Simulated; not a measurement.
# Ge2Ru2Yb, a composed functional: a self-consistent calculation at fixed positions

Program: an electronic-structure code (development build), plane waves with its own PAW datasets. The cell matches entry 1538038 of the Crystallography Open Database, at 1.008 times its volume per atom.

## Input

Lengths are in Å, energies in eV and positions fractional. Keys for the starting density, mixing and convergence are left out.

```yaml
crystal:
  lattice:
    - [-2.10691021, 2.10691021, 4.89406719]
    - [2.10691021, -2.10691021, 4.89406719]
    - [2.10691021, 2.10691021, -4.89406719]
  atoms:
    - { symbol: Ge, position: [0.375, 0.375, 0.0] }
    - { symbol: Ge, position: [0.625, 0.625, 0.0] }
    - { symbol: Ru, position: [0.75, 0.25, 0.5], spin: 2.0 }
    - { symbol: Ru, position: [0.25, 0.75, 0.5], spin: -2.0 }
    - { symbol: Yb, position: [0.0, 0.0, 0.0], spin: 1.0 }
kpoints:
  mp_grid: { grid: [5, 5, 6], shift: [0, 0, 0] }
magnetization:
  spin_polarized: true
scf:
  occupations: { method: fermi_dirac, width: 0.1317 }
hamiltonian:
  pseudopotentials: { kind: paw }
  xc:
    exchange: pbe
    correlation: pbe
    exx: [{ coeff: 0.265, omega: 0.627 }, { coeff: 0.13 }]
basis:
  ecutwfc: 420
```

## Result

- Free energy: -34147.7654 eV per cell, -6829.5531 eV per atom (its zero depends on the PAW datasets)
- Energy extrapolated to zero smearing: -34147.7125 eV per cell
- Valence electrons: 84
- k-points at the start of the run: 48
- Spin: collinear, with every site's spin moment under 0.01 μB

Electrons near each atom are the smooth valence density's integral over a sphere (radii in Å: Ge 1.40, Ru 1.40, Yb 1.40). The spheres may overlap, only waves up to 11 Å⁻¹ are summed, and the values aren't ionic charges.

| Atom | Electrons |
|---|---|
| Ge 1 | 13.52 |
| Ge 2 | 13.52 |
| Ru 3 | 15.44 |
| Ru 4 | 15.44 |
| Yb 5 | 22.11 |

Long-wave Fourier components of the smooth valence density, as its integral over the cell times exp(-iG·r), in electrons:

| h k l | d, Å | Re | Im |
|---|---|---|---|
| 1 1 -1 | 4.894 | -6.02 | 0.00 |
| 0 1 0 | 3.870 | 3.24 | 0.00 |
| 0 1 -1 | 3.870 | 3.24 | 0.00 |
| 1 0 0 | 3.870 | 3.24 | 0.00 |
| 1 0 -1 | 3.870 | 3.24 | 0.00 |
| 0 0 1 | 2.980 | 16.5 | 0.00 |
| 1 -1 0 | 2.980 | 16.5 | 0.00 |
| 2 1 -2 | 2.580 | 27.5 | 0.00 |
| 1 2 -2 | 2.580 | 27.5 | 0.00 |
| 1 2 -1 | 2.580 | 27.5 | 0.00 |
| 2 1 -1 | 2.580 | 27.5 | 0.00 |
| 0 2 -1 | 2.545 | 31.1 | 0.00 |
| 1 1 0 | 2.545 | 31.1 | 0.00 |
| 1 1 -2 | 2.545 | 31.1 | 0.00 |

This state isn't known to be the ground state.
